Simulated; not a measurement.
# B2Cu4, a composed functional: a self-consistent calculation at fixed positions

Program: an electronic-structure code (development build), plane waves with its own PAW datasets. The cell is a known structure type with other elements put in, at an estimated volume. It was generated, and needn't be a real material.

## Input

Lengths are in Å, energies in eV and positions fractional. Keys for the starting density, mixing and convergence are left out.

```yaml
crystal:
  lattice:
    - [3.397175, 0.0, 0.0]
    - [0.0, 3.397175, 0.0]
    - [0.0, 0.0, 5.328936]
  atoms:
    - { symbol: B, position: [0.0, 0.5, 0.709] }
    - { symbol: B, position: [0.5, 0.0, 0.291] }
    - { symbol: Cu, position: [0.0, 0.0, 0.0] }
    - { symbol: Cu, position: [0.5, 0.5, 0.0] }
    - { symbol: Cu, position: [0.0, 0.5, 0.303] }
    - { symbol: Cu, position: [0.5, 0.0, 0.697] }
kpoints:
  mp_grid: { grid: [4, 4, 2], shift: [0, 0, 0] }
magnetization:
  spin_polarized: false
scf:
  occupations: { method: fermi_dirac, width: 0.0494 }
hamiltonian:
  pseudopotentials: { kind: paw }
  xc: { exchange: pbe, correlation: pbe, exx: { coeff: 0.302 } }
basis:
  ecutwfc: 420
```

## Result

The hybrid ran on the mesh above. Its free energy and density were then corrected to a 5×5×4 mesh, by adding the change that a PBE run showed between the two meshes.

- Free energy: -26803.8569 eV per cell, -4467.3095 eV per atom (its zero depends on the PAW datasets)
- Valence electrons: 82
- k-points at the start of the run: 12
- Spin: not polarised

Electrons near each atom are the smooth valence density's integral over a sphere (radii in Å: B 1.15, Cu 1.40). The spheres may overlap, only waves up to 11 Å⁻¹ are summed, and the values aren't ionic charges.

| Atom | Electrons |
|---|---|
| B 1 | 2.65 |
| B 2 | 2.65 |
| Cu 3 | 19.24 |
| Cu 4 | 19.24 |
| Cu 5 | 18.82 |
| Cu 6 | 18.82 |

Long-wave Fourier components of the smooth valence density, as its integral over the cell times exp(-iG·r), in electrons:

| h k l | d, Å | Re | Im |
|---|---|---|---|
| 0 0 1 | 5.329 | 22.1 | 0.00 |
| 0 1 1 | 2.865 | 0.00 | 24.7 |
| 0 1 -1 | 2.865 | 0.00 | -24.7 |
| 1 0 1 | 2.865 | 0.00 | -24.7 |
| 1 0 -1 | 2.865 | 0.00 | 24.7 |
| 0 0 2 | 2.664 | 4.20 | 0.00 |
| 1 1 0 | 2.402 | -1.52 | 0.00 |
| 1 -1 0 | 2.402 | -1.52 | 0.00 |
| 1 1 1 | 2.190 | 32.6 | 0.00 |
| 1 1 -1 | 2.190 | 32.6 | 0.00 |
| 1 -1 1 | 2.190 | 32.6 | 0.00 |
| 1 -1 -1 | 2.190 | 32.6 | 0.00 |
| 0 1 2 | 2.096 | 0.00 | -14.1 |
| 0 1 -2 | 2.096 | 0.00 | 14.1 |

This state isn't known to be the ground state.
